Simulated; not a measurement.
# Th2Te2, a composed functional: a self-consistent calculation at fixed positions

Program: an electronic-structure code (development build), plane waves with its own PAW datasets. The cell is strained, with displaced atoms. It was generated, and needn't be a real material.

## Input

Lengths are in Å, energies in eV and positions fractional. Keys for the starting density, mixing and convergence are left out.

```yaml
crystal:
  lattice:
    - [7.732927, 0.004276, 0.000193]
    - [0.002138, 3.868494, -0.003142]
    - [9.7e-05, -0.003142, 3.863323]
  atoms:
    - { symbol: Th, position: [0.00615, 0.988127, 0.993981] }
    - { symbol: Th, position: [0.489893, 0.02783, 0.008373] }
    - { symbol: Te, position: [0.240379, 0.51193, 0.504852] }
    - { symbol: Te, position: [0.746622, 0.480863, 0.508183] }
kpoints:
  mp_grid: { grid: [1, 3, 3], shift: [0, 0, 0] }
magnetization:
  spin_polarized: false
scf:
  occupations: { method: fermi_dirac }
hamiltonian:
  pseudopotentials: { kind: paw }
  xc: { exchange: pbe, correlation: pbe, exx: { coeff: 0.36 } }
basis:
  ecutwfc: 420
```

## Result

The hybrid ran on the mesh above. Its free energy and density were then corrected to a 3×5×5 mesh, by adding the change that a PBE run showed between the two meshes.

- Free energy: -40439.3903 eV per cell, -10109.8476 eV per atom (its zero depends on the PAW datasets)
- Valence electrons: 56
- k-points at the start of the run: 5
- Spin: not polarised

Electrons near each atom are the smooth valence density's integral over a sphere (radii in Å: Th 1.40, Te 1.40). The spheres may overlap, only waves up to 11 Å⁻¹ are summed, and the values aren't ionic charges.

| Atom | Electrons |
|---|---|
| Th 1 | 8.45 |
| Th 2 | 8.43 |
| Te 3 | 14.27 |
| Te 4 | 14.22 |

Long-wave Fourier components of the smooth valence density, as its integral over the cell times exp(-iG·r), in electrons:

| h k l | d, Å | Re | Im |
|---|---|---|---|
| 1 0 0 | 7.733 | 0.59 | -0.98 |
| 0 1 0 | 3.869 | -11.2 | -1.10 |
| 2 0 0 | 3.866 | -11.2 | -1.58 |
| 0 0 1 | 3.863 | -11.3 | 0.86 |
| 1 1 0 | 3.461 | 1.70 | 0.79 |
| 1 -1 0 | 3.458 | -2.36 | -1.78 |
| 1 0 1 | 3.456 | -0.62 | -0.09 |
| 1 0 -1 | 3.456 | -0.17 | -0.98 |
| 2 1 0 | 2.736 | 23.0 | 1.64 |
| 0 1 -1 | 2.736 | 22.9 | 0.83 |
| 2 -1 0 | 2.733 | 22.8 | 1.44 |
| 2 0 1 | 2.733 | 23.0 | 0.80 |
| 2 0 -1 | 2.733 | 22.8 | 2.28 |
| 0 1 1 | 2.731 | 23.0 | -0.65 |

This state isn't known to be the ground state.
